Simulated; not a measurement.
# Se8La6, revPBE: a self-consistent calculation at fixed positions

Program: an electronic-structure code (development build), plane waves with its own PAW datasets. The cell is strained, with displaced atoms. It was generated, and needn't be a real material.

## Input

Lengths are in Å, energies in eV and positions fractional. Keys for the starting density, mixing and convergence are left out.

```yaml
crystal:
  lattice:
    - [-4.492476, 4.559378, 4.444045]
    - [4.550059, -4.62498, 4.56723]
    - [4.444709, 4.577214, -4.509648]
  atoms:
    - { symbol: Se, position: [0.188879, 0.194234, 0.153009] }
    - { symbol: Se, position: [0.861791, 0.478822, 0.018267] }
    - { symbol: Se, position: [0.495272, 0.001887, 0.370368] }
    - { symbol: Se, position: [0.991775, 0.830301, 0.470762] }
    - { symbol: Se, position: [0.346837, 0.46772, 0.967918] }
    - { symbol: Se, position: [0.678186, 0.664143, 0.695478] }
    - { symbol: Se, position: [0.994196, 0.387395, 0.501565] }
    - { symbol: Se, position: [0.48374, 0.982733, 0.842482] }
    - { symbol: La, position: [0.213971, 0.625379, 0.413858] }
    - { symbol: La, position: [0.326201, 0.247191, 0.575987] }
    - { symbol: La, position: [0.679926, 0.834125, 0.068216] }
    - { symbol: La, position: [0.129804, 0.736749, 0.840406] }
    - { symbol: La, position: [0.625507, 0.368393, 0.244738] }
    - { symbol: La, position: [0.873228, 0.124382, 0.756983] }
kpoints:
  mp_grid: { grid: [3, 3, 3], shift: [0.5, 0.5, 0.5] }
magnetization:
  spin_polarized: false
scf:
  occupations: { method: fermi_dirac, width: 0.0213 }
  lower_state_search: "off"
hamiltonian:
  pseudopotentials: { kind: paw }
  xc: revpbe
basis:
  ecutwfc: 420
```

## Result

- Free energy: -81352.7982 eV per cell, -5810.9142 eV per atom (its zero depends on the PAW datasets)
- Energy extrapolated to zero smearing: -81352.7899 eV per cell
- Valence electrons: 194
- k-points at the start of the run: 14
- Spin: not polarised

Electrons near each atom are the smooth valence density's integral over a sphere (radii in Å: Se 1.40, La 1.40). The spheres may overlap, only waves up to 11 Å⁻¹ are summed, and the values aren't ionic charges.

| Atom | Electrons |
|---|---|
| Se 1 | 15.15 |
| Se 2 | 15.14 |
| Se 3 | 15.08 |
| Se 4 | 15.16 |
| Se 5 | 15.21 |
| Se 6 | 15.16 |
| Se 7 | 15.42 |
| Se 8 | 15.26 |
| La 9 | 8.43 |
| La 10 | 8.24 |
| La 11 | 8.29 |
| La 12 | 8.34 |
| La 13 | 8.24 |
| La 14 | 8.20 |

Long-wave Fourier components of the smooth valence density, as its integral over the cell times exp(-iG·r), in electrons:

| h k l | d, Å | Re | Im |
|---|---|---|---|
| 0 1 -1 | 6.462 | 6.79 | -6.12 |
| 1 -1 0 | 6.443 | -6.16 | -2.24 |
| 0 1 0 | 6.406 | -8.25 | -0.17 |
| 0 0 1 | 6.376 | -0.58 | 5.23 |
| 1 0 0 | 6.369 | 0.40 | -4.20 |
| 1 0 -1 | 6.325 | -7.45 | 5.09 |
| 1 -1 1 | 4.568 | 0.16 | 8.50 |
| 1 1 -1 | 4.505 | -1.64 | -11.9 |
| 1 -1 -1 | 4.497 | 16.8 | 4.98 |
| 1 -2 1 | 3.751 | 17.9 | 3.72 |
| 0 2 -1 | 3.726 | 8.32 | -5.05 |
| 1 -2 0 | 3.720 | -21.2 | -2.41 |
| 0 1 -2 | 3.708 | -11.1 | -18.0 |
| 2 -1 0 | 3.698 | 11.2 | -14.0 |

This state isn't known to be the ground state.
